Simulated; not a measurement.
# F12Zr2V2, PBE: a self-consistent calculation at fixed positions

Program: an electronic-structure code (development build), plane waves with its own PAW datasets. The cell is strained, with displaced atoms. It was generated, and needn't be a real material.

## Input

Lengths are in Å, energies in eV and positions fractional. Keys for the starting density, mixing and convergence are left out.

```yaml
crystal:
  lattice:
    - [-4.100007, 8.252929, 4.111906]
    - [4.119233, -0.000571, 4.132274]
    - [4.108909, 4.126038, 0.009754]
  atoms:
    - { symbol: F, position: [0.131276, 0.905479, 0.222504] }
    - { symbol: F, position: [0.644515, 0.344325, 0.282016] }
    - { symbol: F, position: [0.134686, 0.875413, 0.73073] }
    - { symbol: F, position: [0.622225, 0.366673, 0.73962] }
    - { symbol: F, position: [0.370564, 0.645113, 0.745376] }
    - { symbol: F, position: [0.875671, 0.040656, 0.764347] }
    - { symbol: F, position: [0.394685, 0.622184, 0.235299] }
    - { symbol: F, position: [0.896934, 0.099862, 0.253759] }
    - { symbol: F, position: [0.155565, 0.402728, 0.729116] }
    - { symbol: F, position: [0.60856, 0.901436, 0.76206] }
    - { symbol: F, position: [0.358578, 0.170189, 0.262717] }
    - { symbol: F, position: [0.907265, 0.588014, 0.241036] }
    - { symbol: Zr, position: [0.011588, 0.998859, 0.036012] }
    - { symbol: Zr, position: [0.483034, 0.483844, 0.00326] }
    - { symbol: V, position: [0.266148, 0.761306, 0.452028] }
    - { symbol: V, position: [0.742896, 0.243331, 0.514128] }
kpoints:
  mp_grid: { grid: [2, 4, 4], shift: [0.0, 0.5, 0.5] }
magnetization:
  spin_polarized: false
scf:
  occupations: { method: fermi_dirac }
  lower_state_search: "off"
hamiltonian:
  pseudopotentials: { kind: paw }
  xc: pbe
basis:
  ecutwfc: 420
```

## Result

- Free energy: -23905.1515 eV per cell, -1494.0720 eV per atom (its zero depends on the PAW datasets)
- Energy extrapolated to zero smearing: -23904.8110 eV per cell
- Valence electrons: 134
- k-points at the start of the run: 16
- Spin: not polarised

Electrons near each atom are the smooth valence density's integral over a sphere (radii in Å: F 0.96, Zr 1.40, V 1.40). The spheres may overlap, only waves up to 11 Å⁻¹ are summed, and the values aren't ionic charges.

| Atom | Electrons |
|---|---|
| F 1 | 6.86 |
| F 2 | 6.75 |
| F 3 | 6.69 |
| F 4 | 6.74 |
| F 5 | 6.74 |
| F 6 | 6.68 |
| F 7 | 6.80 |
| F 8 | 6.83 |
| F 9 | 6.72 |
| F 10 | 6.72 |
| F 11 | 6.81 |
| F 12 | 6.69 |
| Zr 13 | 10.90 |
| Zr 14 | 10.63 |
| V 15 | 12.29 |
| V 16 | 12.68 |

Long-wave Fourier components of the smooth valence density, as its integral over the cell times exp(-iG·r), in electrons:

| h k l | d, Å | Re | Im |
|---|---|---|---|
| 1 0 0 | 9.498 | -1.50 | -5.00 |
| 0 1 0 | 4.978 | 3.66 | -0.70 |
| 1 0 1 | 4.972 | -1.24 | -6.65 |
| 0 1 1 | 4.965 | -1.88 | 3.63 |
| 1 -1 0 | 4.765 | -2.48 | -0.36 |
| 1 1 1 | 4.764 | -10.6 | -2.57 |
| 2 0 0 | 4.749 | -3.52 | 1.39 |
| 0 0 1 | 4.749 | -4.80 | -3.72 |
| 2 0 1 | 4.126 | 58.8 | -2.37 |
| 1 1 0 | 4.122 | 58.8 | 4.89 |
| 1 -1 -1 | 4.109 | 57.1 | 2.14 |
| 2 1 1 | 3.787 | -1.89 | -6.37 |
| 2 -1 0 | 3.782 | 5.40 | -7.81 |
| 1 0 -1 | 3.769 | 5.33 | 2.98 |

This state isn't known to be the ground state.
